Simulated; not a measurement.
# Au2SrSi2, BLYP with spin-orbit coupling: a self-consistent calculation at fixed positions

Program: an electronic-structure code (development build), plane waves with its own PAW datasets. The cell matches entry 7209413 of the Crystallography Open Database, at 0.991 times its volume per atom.

## Input

Lengths are in Å, energies in eV and positions fractional. Keys for the starting density, mixing and convergence are left out.

```yaml
crystal:
  lattice:
    - [0.0, 4.35628, 0.0]
    - [4.35628, 0.0, 0.0]
    - [2.17814, 2.17814, -5.054082]
  atoms:
    - { symbol: Au, position: [0.75, 0.25, 0.5] }
    - { symbol: Au, position: [0.25, 0.75, 0.5] }
    - { symbol: Sr, position: [0.0, 0.0, 0.0] }
    - { symbol: Si, position: [0.363, 0.363, 0.274] }
    - { symbol: Si, position: [0.637, 0.637, 0.726] }
kpoints:
  mp_grid: { grid: [5, 5, 4], shift: [0.5, 0.5, 0.0] }
magnetization:
  noncollinear: true
  spin_orbit: true
scf:
  occupations: { method: fermi_dirac }
hamiltonian:
  pseudopotentials: { kind: paw_fr }
  xc: blyp
basis:
  ecutwfc: 420
```

## Result

- Free energy: -31265.3843 eV per cell, -6253.0769 eV per atom (its zero depends on the PAW datasets)
- Energy extrapolated to zero smearing: -31265.3589 eV per cell
- Valence electrons: 56
- k-points at the start of the run: 33
- Spin: spinor wavefunctions, with every site's spin moment under 0.01 μB

Electrons near each atom are the smooth valence density's integral over a sphere (radii in Å: Au 1.40, Sr 1.40, Si 1.40). The spheres may overlap, only waves up to 11 Å⁻¹ are summed, and the values aren't ionic charges.

| Atom | Electrons |
|---|---|
| Au 1 | 18.19 |
| Au 2 | 18.19 |
| Sr 3 | 8.10 |
| Si 4 | 3.63 |
| Si 5 | 3.63 |

Long-wave Fourier components of the smooth valence density, as its integral over the cell times exp(-iG·r), in electrons:

| h k l | d, Å | Re | Im |
|---|---|---|---|
| 0 0 1 | 5.054 | -25.1 | 0.00 |
| 0 1 0 | 4.001 | 3.57 | 0.00 |
| 0 1 1 | 4.001 | 3.57 | 0.00 |
| 1 0 0 | 4.001 | 3.57 | 0.00 |
| 1 0 1 | 4.001 | 3.57 | 0.00 |
| 1 1 1 | 3.080 | -16.9 | 0.00 |
| 1 -1 0 | 3.080 | -16.9 | 0.00 |
| 0 1 2 | 2.665 | 5.15 | 0.00 |
| 0 1 -1 | 2.665 | 5.15 | 0.00 |
| 1 0 2 | 2.665 | 5.15 | 0.00 |
| 1 0 -1 | 2.665 | 5.15 | 0.00 |
| 1 1 0 | 2.630 | 24.2 | 0.00 |
| 1 1 2 | 2.630 | 24.2 | 0.00 |
| 1 -1 1 | 2.630 | 24.2 | 0.00 |

This state isn't known to be the ground state.
